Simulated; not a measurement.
# Au2Si2Ce, r2SCAN: a self-consistent calculation at fixed positions

Program: an electronic-structure code (development build), plane waves with its own PAW datasets. The cell matches entry 1510381 of the Crystallography Open Database, at 1.000 times its volume per atom.

## Input

Lengths are in Å, energies in eV and positions fractional. Keys for the starting density, mixing and convergence are left out.

```yaml
crystal:
  lattice:
    - [0.0, 4.325455, 0.0]
    - [4.325455, 0.0, 0.0]
    - [2.162728, 2.162728, -5.119355]
  atoms:
    - { symbol: Au, position: [0.75, 0.25, 0.5] }
    - { symbol: Au, position: [0.25, 0.75, 0.5] }
    - { symbol: Si, position: [0.39, 0.39, 0.22] }
    - { symbol: Si, position: [0.61, 0.61, 0.78] }
    - { symbol: Ce, position: [0.0, 0.0, 0.0] }
kpoints:
  mp_grid: { grid: [5, 5, 4], shift: [0.0, 0.0, 0.5] }
magnetization:
  spin_polarized: false
scf:
  occupations: { method: cold, width: 0.1461 }
  lower_state_search: standard
hamiltonian:
  pseudopotentials: { kind: paw }
  xc: r2scan
basis:
  ecutwfc: 500
```

## Result

- Free energy: -34197.8071 eV per cell, -6839.5614 eV per atom (its zero depends on the PAW datasets)
- Energy extrapolated to zero smearing: -34197.7987 eV per cell
- Valence electrons: 58
- k-points at the start of the run: 30
- Spin: not polarised

Electrons near each atom are the smooth valence density's integral over a sphere (radii in Å: Au 1.40, Si 1.40, Ce 1.40). The spheres may overlap, only waves up to 11 Å⁻¹ are summed, and the values aren't ionic charges.

| Atom | Electrons |
|---|---|
| Au 1 | 18.03 |
| Au 2 | 18.03 |
| Si 3 | 3.59 |
| Si 4 | 3.59 |
| Ce 5 | 9.25 |

Long-wave Fourier components of the smooth valence density, as its integral over the cell times exp(-iG·r), in electrons:

| h k l | d, Å | Re | Im |
|---|---|---|---|
| 0 0 1 | 5.119 | -22.5 | 0.00 |
| 0 1 0 | 3.985 | 3.63 | 0.00 |
| 0 1 1 | 3.985 | 3.63 | 0.00 |
| 1 0 0 | 3.985 | 3.63 | 0.00 |
| 1 0 1 | 3.985 | 3.63 | 0.00 |
| 1 1 1 | 3.059 | -17.0 | 0.00 |
| 1 -1 0 | 3.059 | -17.0 | 0.00 |
| 0 1 2 | 2.679 | 4.25 | 0.00 |
| 0 1 -1 | 2.679 | 4.24 | 0.00 |
| 1 0 2 | 2.679 | 4.25 | 0.00 |
| 1 0 -1 | 2.679 | 4.24 | 0.00 |
| 1 1 0 | 2.626 | 24.3 | 0.00 |
| 1 -1 1 | 2.626 | 24.3 | 0.00 |
| 1 1 2 | 2.626 | 24.3 | 0.00 |

This state isn't known to be the ground state.
